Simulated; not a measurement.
# Na2MgB2O6, r2SCAN: a self-consistent calculation at fixed positions

Program: an electronic-structure code (development build), plane waves with its own PAW datasets. The cell is a known structure type with other elements put in, at an estimated volume. It was generated, and needn't be a real material.

## Input

Lengths are in Å, energies in eV and positions fractional. Keys for the starting density, mixing and convergence are left out.

```yaml
crystal:
  lattice:
    - [4.993826, 0.0, 0.0]
    - [-2.496913, 4.324783, 0.0]
    - [-2.496913, 1.441591, 5.526019]
  atoms:
    - { symbol: Na, position: [0.196, 0.804, 0.588] }
    - { symbol: Na, position: [0.804, 0.196, 0.412] }
    - { symbol: Mg, position: [0.0, 0.0, 0.0] }
    - { symbol: B, position: [0.41, 0.59, 0.23] }
    - { symbol: B, position: [0.59, 0.41, 0.77] }
    - { symbol: O, position: [0.703, 0.682, 0.23] }
    - { symbol: O, position: [0.318, 0.791, 0.23] }
    - { symbol: O, position: [0.209, 0.297, 0.23] }
    - { symbol: O, position: [0.297, 0.318, 0.77] }
    - { symbol: O, position: [0.682, 0.209, 0.77] }
    - { symbol: O, position: [0.791, 0.703, 0.77] }
kpoints:
  mp_grid: { grid: [4, 4, 3], shift: [0.5, 0.5, 0.0] }
magnetization:
  spin_polarized: false
scf:
  occupations: { method: fermi_dirac }
  lower_state_search: "off"
hamiltonian:
  pseudopotentials: { kind: paw }
  xc: r2scan
basis:
  ecutwfc: 500
```

## Result

- Free energy: -8635.4682 eV per cell, -785.0426 eV per atom (its zero depends on the PAW datasets)
- Energy extrapolated to zero smearing: -8635.3433 eV per cell
- Valence electrons: 70
- k-points at the start of the run: 24
- Spin: not polarised

Electrons near each atom are the smooth valence density's integral over a sphere (radii in Å: Na 1.40, Mg 1.40, B 1.15, O 0.95). The spheres may overlap, only waves up to 11 Å⁻¹ are summed, and the values aren't ionic charges.

| Atom | Electrons |
|---|---|
| Na 1 | 8.29 |
| Na 2 | 8.29 |
| Mg 3 | 9.59 |
| B 4 | 6.48 |
| B 5 | 6.48 |
| O 6 | 5.90 |
| O 7 | 5.90 |
| O 8 | 5.90 |
| O 9 | 5.90 |
| O 10 | 5.90 |
| O 11 | 5.90 |

Long-wave Fourier components of the smooth valence density, as its integral over the cell times exp(-iG·r), in electrons:

| h k l | d, Å | Re | Im |
|---|---|---|---|
| 0 0 1 | 5.526 | -0.11 | 0.00 |
| 0 1 0 | 4.185 | 5.29 | 0.00 |
| 1 0 0 | 4.185 | 5.29 | 0.00 |
| 1 -1 -1 | 4.185 | 5.29 | 0.00 |
| 1 0 -1 | 3.834 | 6.66 | 0.00 |
| 1 -1 0 | 3.834 | 6.66 | 0.00 |
| 0 1 1 | 3.834 | 6.66 | 0.00 |
| 0 1 -1 | 2.992 | -0.42 | 0.00 |
| 1 0 1 | 2.992 | -0.42 | 0.00 |
| 1 -1 -2 | 2.992 | -0.42 | 0.00 |
| 0 0 2 | 2.763 | -14.2 | 0.00 |
| 0 1 2 | 2.631 | 26.5 | 0.00 |
| 1 0 -2 | 2.631 | 26.5 | 0.00 |
| 1 -1 1 | 2.631 | 26.5 | 0.00 |

This state isn't known to be the ground state.
